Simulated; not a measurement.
# Cr2Mn2F10, PBE: a self-consistent calculation at fixed positions

Program: an electronic-structure code (development build), plane waves with its own PAW datasets. The cell is strained, with displaced atoms. It was generated, and needn't be a real material.

## Input

Lengths are in Å, energies in eV and positions fractional. Keys for the starting density, mixing and convergence are left out.

```yaml
crystal:
  lattice:
    - [4.10054, 3.003756, 0.091559]
    - [4.201828, -3.146341, -0.028323]
    - [2.927008, -0.178079, -6.689026]
  atoms:
    - { symbol: Cr, position: [0.99511, 0.993603, 0.006775] }
    - { symbol: Cr, position: [0.000181, 0.01016, 0.501325] }
    - { symbol: Mn, position: [0.500698, 0.504141, 0.760049] }
    - { symbol: Mn, position: [0.518216, 0.488665, 0.246493] }
    - { symbol: F, position: [0.896162, 0.095966, 0.744424] }
    - { symbol: F, position: [0.106667, 0.900749, 0.248907] }
    - { symbol: F, position: [0.743406, 0.324681, 0.03745] }
    - { symbol: F, position: [0.690751, 0.262311, 0.453672] }
    - { symbol: F, position: [0.239111, 0.662213, 0.974398] }
    - { symbol: F, position: [0.321617, 0.717106, 0.548209] }
    - { symbol: F, position: [0.278427, 0.201444, 0.910659] }
    - { symbol: F, position: [0.804602, 0.699349, 0.594476] }
    - { symbol: F, position: [0.711632, 0.818491, 0.103138] }
    - { symbol: F, position: [0.218407, 0.267945, 0.413352] }
kpoints:
  mp_grid: { grid: [4, 4, 3], shift: [0.0, 0.0, 0.0] }
magnetization:
  spin_polarized: false
scf:
  occupations: { method: fermi_dirac }
  lower_state_search: "off"
hamiltonian:
  pseudopotentials: { kind: paw }
  xc: pbe
basis:
  ecutwfc: 420
```

## Result

- Free energy: -22633.9414 eV per cell, -1616.7101 eV per atom (its zero depends on the PAW datasets)
- Energy extrapolated to zero smearing: -22633.5393 eV per cell
- Valence electrons: 128
- k-points at the start of the run: 26
- Spin: not polarised

Electrons near each atom are the smooth valence density's integral over a sphere (radii in Å: Cr 1.40, Mn 1.40, F 0.96). The spheres may overlap, only waves up to 11 Å⁻¹ are summed, and the values aren't ionic charges.

| Atom | Electrons |
|---|---|
| Cr 1 | 14.82 |
| Cr 2 | 14.71 |
| Mn 3 | 14.58 |
| Mn 4 | 14.65 |
| F 5 | 6.75 |
| F 6 | 6.74 |
| F 7 | 6.75 |
| F 8 | 6.80 |
| F 9 | 6.74 |
| F 10 | 6.75 |
| F 11 | 6.72 |
| F 12 | 6.71 |
| F 13 | 6.75 |
| F 14 | 6.73 |

Long-wave Fourier components of the smooth valence density, as its integral over the cell times exp(-iG·r), in electrons:

| h k l | d, Å | Re | Im |
|---|---|---|---|
| 0 0 1 | 6.707 | 0.99 | -1.05 |
| 0 1 0 | 4.822 | 2.14 | -1.65 |
| 1 0 0 | 4.750 | 3.84 | 1.57 |
| 0 1 1 | 4.565 | 0.74 | -0.65 |
| 1 0 1 | 4.341 | -1.20 | 0.36 |
| 1 1 1 | 4.076 | 0.08 | 2.07 |
| 1 1 0 | 3.815 | 53.9 | 0.53 |
| 1 0 -1 | 3.535 | -1.10 | -0.52 |
| 0 1 -1 | 3.482 | 0.17 | 2.60 |
| 0 0 2 | 3.354 | 15.3 | -2.09 |
| 1 1 2 | 3.225 | -5.60 | 0.82 |
| 0 1 2 | 3.204 | 47.2 | -2.70 |
| 1 -1 0 | 3.072 | 42.5 | -1.26 |
| 1 0 2 | 3.067 | 46.2 | -4.53 |

This state isn't known to be the ground state.
